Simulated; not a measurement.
# Ge4Li4Al4, a composed functional: a self-consistent calculation at fixed positions

Program: an electronic-structure code (development build), plane waves with its own PAW datasets. The cell is a slab in vacuum. It was generated, and needn't be a real material.

## Input

Lengths are in Å, energies in eV and positions fractional. Keys for the starting density, mixing and convergence are left out.

```yaml
crystal:
  lattice:
    - [4.094311, 0.0, 0.0]
    - [2.127665, 3.677538, 0.0]
    - [0.0, 0.0, 28.96362597]
  atoms:
    - { symbol: Ge, position: [0.638318, 0.611895, 0.31874876] }
    - { symbol: Ge, position: [0.001511, 0.857692, 0.44680351] }
    - { symbol: Ge, position: [0.436197, 0.17393, 0.56720832] }
    - { symbol: Ge, position: [0.833972, 0.449317, 0.68953956] }
    - { symbol: Li, position: [0.020967, 0.967931, 0.35311471] }
    - { symbol: Li, position: [0.299041, 0.20171, 0.47304017] }
    - { symbol: Li, position: [0.785069, 0.465971, 0.59787969] }
    - { symbol: Li, position: [0.089117, 0.732014, 0.70652846] }
    - { symbol: Al, position: [0.35556, 0.299301, 0.29347154] }
    - { symbol: Al, position: [0.747685, 0.556604, 0.41590302] }
    - { symbol: Al, position: [0.010971, 0.859058, 0.54192357] }
    - { symbol: Al, position: [0.429313, 0.10654, 0.64641197] }
kpoints:
  mp_grid: { grid: [5, 5, 1], shift: [0.5, 0.5, 0.0] }
magnetization:
  spin_polarized: false
scf:
  occupations: { method: fermi_dirac, width: 0.0126 }
  lower_state_search: "off"
hamiltonian:
  pseudopotentials: { kind: paw }
  xc: { exchange: { slater: 0.29, rpw86: 0.71 }, correlation: vwn5 }
efield:
  axis: 3
  dipole_correction: true
  amplitude: 0.072
basis:
  ecutwfc: 420
```

## Result

- Free energy: -20296.3146 eV per cell, -1691.3596 eV per atom (its zero depends on the PAW datasets)
- Energy extrapolated to zero smearing: -20296.3131 eV per cell
- Valence electrons: 80
- k-points at the start of the run: 13
- Spin: not polarised

Electrons near each atom are the smooth valence density's integral over a sphere (radii in Å: Ge 1.40, Li 1.40, Al 1.40). The spheres may overlap, only waves up to 11 Å⁻¹ are summed, and the values aren't ionic charges.

| Atom | Electrons |
|---|---|
| Ge 1 | 13.21 |
| Ge 2 | 13.27 |
| Ge 3 | 13.47 |
| Ge 4 | 13.10 |
| Li 5 | 2.85 |
| Li 6 | 2.92 |
| Li 7 | 3.03 |
| Li 8 | 3.08 |
| Al 9 | 2.08 |
| Al 10 | 2.17 |
| Al 11 | 2.25 |
| Al 12 | 2.20 |

Long-wave Fourier components of the smooth valence density, as the integral over the cell of the density times exp(-iG·r), in electrons:

| h k l | d, Å | Re | Im |
|---|---|---|---|
| 0 0 1 | 28.964 | -52.8 | 1.92 |
| 0 0 2 | 14.482 | 2.10 | -1.49 |
| 0 0 3 | 9.655 | 19.4 | -0.12 |
| 0 0 4 | 7.241 | -1.92 | 0.04 |
| 0 0 5 | 5.793 | -16.4 | 1.02 |
| 0 0 6 | 4.827 | 3.97 | 1.60 |
| 0 0 7 | 4.138 | 27.0 | -9.40 |
| 0 1 0 | 3.678 | -6.30 | 1.99 |
| 0 1 1 | 3.648 | 10.2 | -3.60 |
| 0 1 -1 | 3.648 | -18.2 | 4.12 |
| 0 0 8 | 3.620 | -41.6 | 16.0 |
| 1 1 0 | 3.611 | -4.06 | -5.45 |
| 1 1 1 | 3.583 | 2.26 | -13.0 |
| 1 1 -1 | 3.583 | 3.49 | 3.30 |

This state isn't known to be the ground state.
